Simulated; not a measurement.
# I2Sb2Se4Ta2, PBE: a self-consistent calculation at fixed positions

Program: an electronic-structure code (development build), plane waves with its own PAW datasets. The cell is a known structure type with other elements put in, then strained and with its atoms displaced. It was generated, and needn't be a real material.

## Input

Lengths are in Å, energies in eV and positions fractional. Keys for the starting density, mixing and convergence are left out.

```yaml
crystal:
  lattice:
    - [-0.134665, 4.09431, -0.079143]
    - [6.574565, -2.269361, 0.014908]
    - [0.256263, 0.190634, -10.335526]
  atoms:
    - { symbol: I, position: [0.353799, 0.733313, 0.926596] }
    - { symbol: I, position: [0.618793, 0.288966, 0.059341] }
    - { symbol: Sb, position: [0.306729, 0.582902, 0.322925] }
    - { symbol: Sb, position: [0.685499, 0.388871, 0.683087] }
    - { symbol: Se, position: [0.049087, 0.136421, 0.744973] }
    - { symbol: Se, position: [0.900349, 0.850423, 0.259019] }
    - { symbol: Se, position: [0.419513, 0.728046, 0.578687] }
    - { symbol: Se, position: [0.646828, 0.29693, 0.43104] }
    - { symbol: Ta, position: [0.976636, 0.012817, 0.493096] }
    - { symbol: Ta, position: [0.945275, 0.997391, 0.986628] }
kpoints:
  mp_grid: { grid: [5, 3, 2], shift: [0.5, 0.5, 0.5] }
magnetization:
  spin_polarized: false
scf:
  occupations: { method: fermi_dirac }
  lower_state_search: "off"
hamiltonian:
  pseudopotentials: { kind: paw }
  xc: pbe
basis:
  ecutwfc: 420
```

## Result

- Free energy: -69734.7298 eV per cell, -6973.4730 eV per atom (its zero depends on the PAW datasets)
- Energy extrapolated to zero smearing: -69734.5503 eV per cell
- Valence electrons: 154
- k-points at the start of the run: 15
- Spin: not polarised

Electrons near each atom are the smooth valence density's integral over a sphere (radii in Å: I 1.40, Sb 1.40, Se 1.40, Ta 1.40). The spheres may overlap, only waves up to 11 Å⁻¹ are summed, and the values aren't ionic charges.

| Atom | Electrons |
|---|---|
| I 1 | 15.19 |
| I 2 | 15.10 |
| Sb 3 | 12.99 |
| Sb 4 | 13.00 |
| Se 5 | 15.12 |
| Se 6 | 15.06 |
| Se 7 | 14.98 |
| Se 8 | 15.01 |
| Ta 9 | 10.95 |
| Ta 10 | 11.08 |

Long-wave Fourier components of the smooth valence density, as its integral over the cell times exp(-iG·r), in electrons:

| h k l | d, Å | Re | Im |
|---|---|---|---|
| 0 0 1 | 10.329 | -11.5 | 2.86 |
| 0 1 0 | 6.494 | 7.30 | -0.96 |
| 0 1 1 | 5.574 | 19.9 | 4.67 |
| 0 1 -1 | 5.423 | -2.28 | -2.79 |
| 0 0 2 | 5.164 | 12.0 | 4.47 |
| 0 1 2 | 4.103 | -3.31 | -1.22 |
| 0 1 -2 | 3.983 | 15.3 | -3.06 |
| 1 -1 0 | 3.975 | 7.44 | 6.95 |
| 1 0 0 | 3.823 | -4.46 | 9.84 |
| 1 -1 1 | 3.746 | -11.1 | -6.08 |
| 1 -1 -1 | 3.675 | 7.25 | -0.31 |
| 1 0 1 | 3.639 | 10.9 | -3.35 |
| 1 0 -1 | 3.534 | -3.76 | -2.46 |
| 0 0 3 | 3.443 | 24.7 | 1.13 |

This state isn't known to be the ground state.
